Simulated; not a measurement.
# ZnIn2Se4, a composed functional: a self-consistent calculation at fixed positions

Program: an electronic-structure code (development build), plane waves with its own PAW datasets. The cell is a known structure type with other elements put in, at an estimated volume. It was generated, and needn't be a real material.

## Input

Lengths are in Å, energies in eV and positions fractional. Keys for the starting density, mixing and convergence are left out.

```yaml
crystal:
  lattice:
    - [0.0, 5.702077, 0.0]
    - [5.702077, 0.0, 0.0]
    - [2.851038, 2.851038, -5.647159]
  atoms:
    - { symbol: Zn, position: [0.0, 0.0, 0.0] }
    - { symbol: In, position: [0.75, 0.25, 0.5] }
    - { symbol: Se, position: [0.38, 0.39, 0.74] }
    - { symbol: Se, position: [0.61, 0.12, 0.26] }
    - { symbol: Se, position: [0.88, 0.87, 0.74] }
    - { symbol: Se, position: [0.13, 0.62, 0.26] }
    - { symbol: In, position: [0.5, 0.5, 0.0] }
kpoints:
  mp_grid: { grid: [4, 4, 3], shift: [0.0, 0.0, 0.5] }
magnetization:
  spin_polarized: false
scf:
  occupations: { method: fermi_dirac }
  lower_state_search: "off"
hamiltonian:
  pseudopotentials: { kind: paw }
  xc: { exchange: r2scan, correlation: pbe }
basis:
  ecutwfc: 500
```

## Result

- Free energy: -36463.5240 eV per cell, -5209.0749 eV per atom (its zero depends on the PAW datasets)
- Energy extrapolated to zero smearing: -36463.5240 eV per cell
- Valence electrons: 102
- k-points at the start of the run: 26
- Spin: not polarised

Electrons near each atom are the smooth valence density's integral over a sphere (radii in Å: Zn 1.40, In 1.40, Se 1.40). The spheres may overlap, only waves up to 11 Å⁻¹ are summed, and the values aren't ionic charges.

| Atom | Electrons |
|---|---|
| Zn 1 | 11.15 |
| In 2 | 11.68 |
| Se 3 | 15.22 |
| Se 4 | 15.22 |
| Se 5 | 15.22 |
| Se 6 | 15.22 |
| In 7 | 11.67 |

Long-wave Fourier components of the smooth valence density, as its integral over the cell times exp(-iG·r), in electrons:

| h k l | d, Å | Re | Im |
|---|---|---|---|
| 0 0 1 | 5.647 | 6.98 | 0.00 |
| 0 1 0 | 5.090 | -1.21 | -8.99 |
| 0 1 1 | 5.090 | -1.21 | 8.99 |
| 1 0 0 | 5.090 | -1.21 | 8.99 |
| 1 0 1 | 5.090 | -1.21 | -8.99 |
| 1 -1 0 | 4.032 | 9.42 | 0.00 |
| 1 1 1 | 4.032 | 9.42 | 0.00 |
| 1 -1 1 | 3.281 | 25.0 | 46.1 |
| 1 -1 -1 | 3.281 | 25.0 | -46.1 |
| 1 1 0 | 3.281 | 25.0 | 46.1 |
| 1 1 2 | 3.281 | 25.0 | -46.1 |
| 0 1 2 | 3.142 | 1.91 | -8.56 |
| 0 1 -1 | 3.142 | 1.91 | 8.56 |
| 1 0 2 | 3.142 | 1.91 | 8.56 |

This state isn't known to be the ground state.
